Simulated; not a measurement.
# Zn2Al4O8, r2SCAN: a self-consistent calculation at fixed positions

Program: an electronic-structure code (development build), plane waves with its own PAW datasets. The cell matches entry 9006227 of the Crystallography Open Database, at 0.979 times its volume per atom.

## Input

Lengths are in Å, energies in eV and positions fractional. Keys for the starting density, mixing and convergence are left out.

```yaml
crystal:
  lattice:
    - [0.0, 4.01416052, 4.01416052]
    - [4.01416052, 0.0, 4.01416052]
    - [4.01416052, 4.01416052, 0.0]
  atoms:
    - { symbol: Zn, position: [0.125, 0.125, 0.125] }
    - { symbol: Zn, position: [0.875, 0.875, 0.875] }
    - { symbol: Al, position: [0.5, 0.5, 0.5] }
    - { symbol: Al, position: [0.0, 0.5, 0.5] }
    - { symbol: Al, position: [0.5, 0.5, 0.0] }
    - { symbol: Al, position: [0.5, 0.0, 0.5] }
    - { symbol: O, position: [0.2641, 0.2641, 0.2641] }
    - { symbol: O, position: [0.2923, 0.7359, 0.7359] }
    - { symbol: O, position: [0.2641, 0.2641, 0.7077] }
    - { symbol: O, position: [0.7359, 0.2923, 0.7359] }
    - { symbol: O, position: [0.7077, 0.2641, 0.2641] }
    - { symbol: O, position: [0.7359, 0.7359, 0.7359] }
    - { symbol: O, position: [0.2641, 0.7077, 0.2641] }
    - { symbol: O, position: [0.7359, 0.7359, 0.2923] }
kpoints:
  mp_grid: { grid: [4, 4, 4], shift: [0.0, 0.0, 0.0] }
magnetization:
  spin_polarized: false
scf:
  occupations: { method: cold, width: 0.052 }
  lower_state_search: "off"
hamiltonian:
  pseudopotentials: { kind: paw }
  xc: r2scan
basis:
  ecutwfc: 500
```

## Result

- Free energy: -13381.3721 eV per cell, -955.8123 eV per atom (its zero depends on the PAW datasets)
- Energy extrapolated to zero smearing: -13381.3721 eV per cell
- Valence electrons: 84
- k-points at the start of the run: 8
- Spin: not polarised

Electrons near each atom are the smooth valence density's integral over a sphere (radii in Å: Zn 1.40, Al 1.40, O 0.95). The spheres may overlap, only waves up to 11 Å⁻¹ are summed, and the values aren't ionic charges.

| Atom | Electrons |
|---|---|
| Zn 1 | 11.98 |
| Zn 2 | 11.98 |
| Al 3 | 3.97 |
| Al 4 | 3.97 |
| Al 5 | 3.97 |
| Al 6 | 3.97 |
| O 7 | 5.93 |
| O 8 | 5.93 |
| O 9 | 5.93 |
| O 10 | 5.93 |
| O 11 | 5.93 |
| O 12 | 5.93 |
| O 13 | 5.93 |
| O 14 | 5.93 |

Long-wave Fourier components of the smooth valence density, as its integral over the cell times exp(-iG·r), in electrons:

| h k l | d, Å | Re | Im |
|---|---|---|---|
| 0 0 1 | 4.635 | 5.66 | 0.00 |
| 0 1 0 | 4.635 | 5.66 | 0.00 |
| 1 0 0 | 4.635 | 5.66 | 0.00 |
| 1 1 1 | 4.635 | -5.66 | 0.00 |
| 0 1 -1 | 2.838 | 17.5 | 0.00 |
| 1 0 -1 | 2.838 | 17.5 | 0.00 |
| 1 1 2 | 2.838 | -17.5 | 0.00 |
| 1 2 1 | 2.838 | -17.5 | 0.00 |
| 1 -1 0 | 2.838 | 17.5 | 0.00 |
| 2 1 1 | 2.838 | -17.5 | 0.00 |
| 0 1 2 | 2.421 | -9.30 | 0.00 |
| 0 2 1 | 2.421 | -9.30 | 0.00 |
| 1 0 2 | 2.421 | -9.30 | 0.00 |
| 1 1 -1 | 2.421 | 9.30 | 0.00 |

This state isn't known to be the ground state.
